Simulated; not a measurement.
# La2Ru8I6, PBE: a self-consistent calculation at fixed positions

Program: an electronic-structure code (development build), plane waves with its own PAW datasets. The cell is a known structure type with other elements put in, then strained and with its atoms displaced. It was generated, and needn't be a real material.

## Input

Lengths are in Å, energies in eV and positions fractional. Keys for the starting density, mixing and convergence are left out.

```yaml
crystal:
  lattice:
    - [6.947899, 0.101986, -0.117719]
    - [0.101986, 6.754627, 0.081878]
    - [-0.149545, 0.104015, 8.748192]
  atoms:
    - { symbol: La, position: [0.238579, 0.248465, 0.02561] }
    - { symbol: La, position: [0.764522, 0.74806, 0.972619] }
    - { symbol: Ru, position: [0.47791, 0.014861, 0.685576] }
    - { symbol: Ru, position: [0.481316, 0.47092, 0.669747] }
    - { symbol: Ru, position: [0.999029, 0.47717, 0.658254] }
    - { symbol: Ru, position: [0.018151, 0.023124, 0.664954] }
    - { symbol: Ru, position: [0.972651, 0.998091, 0.319798] }
    - { symbol: Ru, position: [0.978014, 0.528816, 0.323043] }
    - { symbol: Ru, position: [0.527419, 0.522137, 0.323828] }
    - { symbol: Ru, position: [0.500346, 0.985854, 0.309579] }
    - { symbol: I, position: [0.753144, 0.232194, 0.849712] }
    - { symbol: I, position: [0.229277, 0.776987, 0.853196] }
    - { symbol: I, position: [0.248184, 0.758447, 0.147045] }
    - { symbol: I, position: [0.753298, 0.230548, 0.143174] }
    - { symbol: I, position: [0.241285, 0.26993, 0.469903] }
    - { symbol: I, position: [0.75275, 0.746331, 0.534672] }
kpoints:
  mp_grid: { grid: [3, 3, 2], shift: [0.5, 0.0, 0.5] }
magnetization:
  spin_polarized: false
scf:
  occupations: { method: fermi_dirac }
  lower_state_search: "off"
hamiltonian:
  pseudopotentials: { kind: paw }
  xc: pbe
basis:
  ecutwfc: 420
```

## Result

- Free energy: -104589.6276 eV per cell, -6536.8517 eV per atom (its zero depends on the PAW datasets)
- Energy extrapolated to zero smearing: -104589.2887 eV per cell
- Valence electrons: 252
- k-points at the start of the run: 9
- Spin: not polarised

Electrons near each atom are the smooth valence density's integral over a sphere (radii in Å: La 1.40, Ru 1.40, I 1.40). The spheres may overlap, only waves up to 11 Å⁻¹ are summed, and the values aren't ionic charges.

| Atom | Electrons |
|---|---|
| La 1 | 8.10 |
| La 2 | 8.11 |
| Ru 3 | 14.81 |
| Ru 4 | 14.78 |
| Ru 5 | 14.88 |
| Ru 6 | 14.88 |
| Ru 7 | 14.86 |
| Ru 8 | 14.83 |
| Ru 9 | 14.77 |
| Ru 10 | 14.80 |
| I 11 | 15.20 |
| I 12 | 15.20 |
| I 13 | 15.20 |
| I 14 | 15.22 |
| I 15 | 15.05 |
| I 16 | 15.05 |

Long-wave Fourier components of the smooth valence density, as its integral over the cell times exp(-iG·r), in electrons:

| h k l | d, Å | Re | Im |
|---|---|---|---|
| 0 0 1 | 8.742 | -28.4 | -1.06 |
| 1 0 0 | 6.942 | 5.26 | 1.85 |
| 0 1 0 | 6.751 | 5.12 | -1.97 |
| 1 0 -1 | 5.531 | -2.97 | -1.02 |
| 0 1 1 | 5.408 | 12.9 | 2.85 |
| 1 0 1 | 5.347 | 0.27 | 0.02 |
| 0 1 -1 | 5.280 | 4.56 | -0.36 |
| 1 1 0 | 4.915 | 11.3 | -1.85 |
| 1 -1 0 | 4.768 | -11.5 | -2.52 |
| 0 0 2 | 4.371 | -37.0 | -4.84 |
| 1 1 -1 | 4.296 | 42.7 | 2.06 |
| 1 1 1 | 4.273 | 42.1 | 1.97 |
| 1 -1 -1 | 4.260 | -48.0 | -2.12 |
| 1 -1 1 | 4.115 | -40.1 | -1.07 |

This state isn't known to be the ground state.
